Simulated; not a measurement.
# Be3Co3RuAl, a composed functional: a self-consistent calculation at fixed positions

Program: an electronic-structure code (development build), plane waves with its own PAW datasets. The cell is a stack of two films. It was generated, and needn't be a real material.

## Input

Lengths are in Å, energies in eV and positions fractional. Keys for the starting density, mixing and convergence are left out.

```yaml
crystal:
  lattice:
    - [2.76636, 0.007876, -0.008487]
    - [0.007876, 2.793272, 0.00138]
    - [-0.032401, 0.00527, 10.657157]
  atoms:
    - { symbol: Be, position: [0.862861, 0.187601, 0.153676] }
    - { symbol: Be, position: [0.875011, 0.22529, 0.372386] }
    - { symbol: Be, position: [0.880249, 0.197504, 0.578675] }
    - { symbol: Co, position: [0.344017, 0.744078, 0.059127] }
    - { symbol: Co, position: [0.339732, 0.72578, 0.271411] }
    - { symbol: Co, position: [0.375262, 0.705297, 0.471058] }
    - { symbol: Ru, position: [0.067669, 0.401797, 0.898137] }
    - { symbol: Al, position: [0.533942, 0.862642, 0.734106] }
kpoints:
  mp_grid: { grid: [6, 6, 2], shift: [0.5, 0.5, 0.5] }
magnetization:
  spin_polarized: false
scf:
  occupations: { method: fermi_dirac }
  lower_state_search: "off"
hamiltonian:
  pseudopotentials: { kind: paw }
  xc: { exchange: pbe, correlation: lda }
basis:
  ecutwfc: 420
```

## Result

- Free energy: -22230.1063 eV per cell, -2778.7633 eV per atom (its zero depends on the PAW datasets)
- Energy extrapolated to zero smearing: -22229.9723 eV per cell
- Valence electrons: 76
- k-points at the start of the run: 36
- Spin: not polarised

Electrons near each atom are the smooth valence density's integral over a sphere (radii in Å: Be 1.31, Co 1.39, Ru 1.40, Al 1.40). The spheres may overlap, only waves up to 11 Å⁻¹ are summed, and the values aren't ionic charges.

| Atom | Electrons |
|---|---|
| Be 1 | 2.59 |
| Be 2 | 2.71 |
| Be 3 | 2.32 |
| Co 4 | 17.49 |
| Co 5 | 17.38 |
| Co 6 | 17.31 |
| Ru 7 | 15.54 |
| Al 8 | 2.56 |

Long-wave Fourier components of the smooth valence density, as its integral over the cell times exp(-iG·r), in electrons:

| h k l | d, Å | Re | Im |
|---|---|---|---|
| 0 0 1 | 10.657 | 7.10 | -15.6 |
| 0 0 2 | 5.329 | 13.1 | 10.7 |
| 0 0 3 | 3.552 | -4.20 | 2.77 |
| 0 1 0 | 2.793 | -12.3 | 29.5 |
| 1 0 0 | 2.766 | -12.9 | -31.4 |
| 0 1 1 | 2.703 | 17.7 | -6.99 |
| 0 1 -1 | 2.701 | -23.1 | -3.71 |
| 1 0 -1 | 2.682 | 21.6 | -17.1 |
| 1 0 1 | 2.674 | -3.66 | 11.5 |
| 0 0 4 | 2.664 | 12.1 | -5.40 |
| 0 1 2 | 2.475 | 1.49 | -1.50 |
| 0 1 -2 | 2.473 | -8.49 | 13.9 |
| 1 0 -2 | 2.461 | -6.41 | -12.6 |
| 1 0 2 | 2.449 | -1.72 | 0.45 |

This state isn't known to be the ground state.
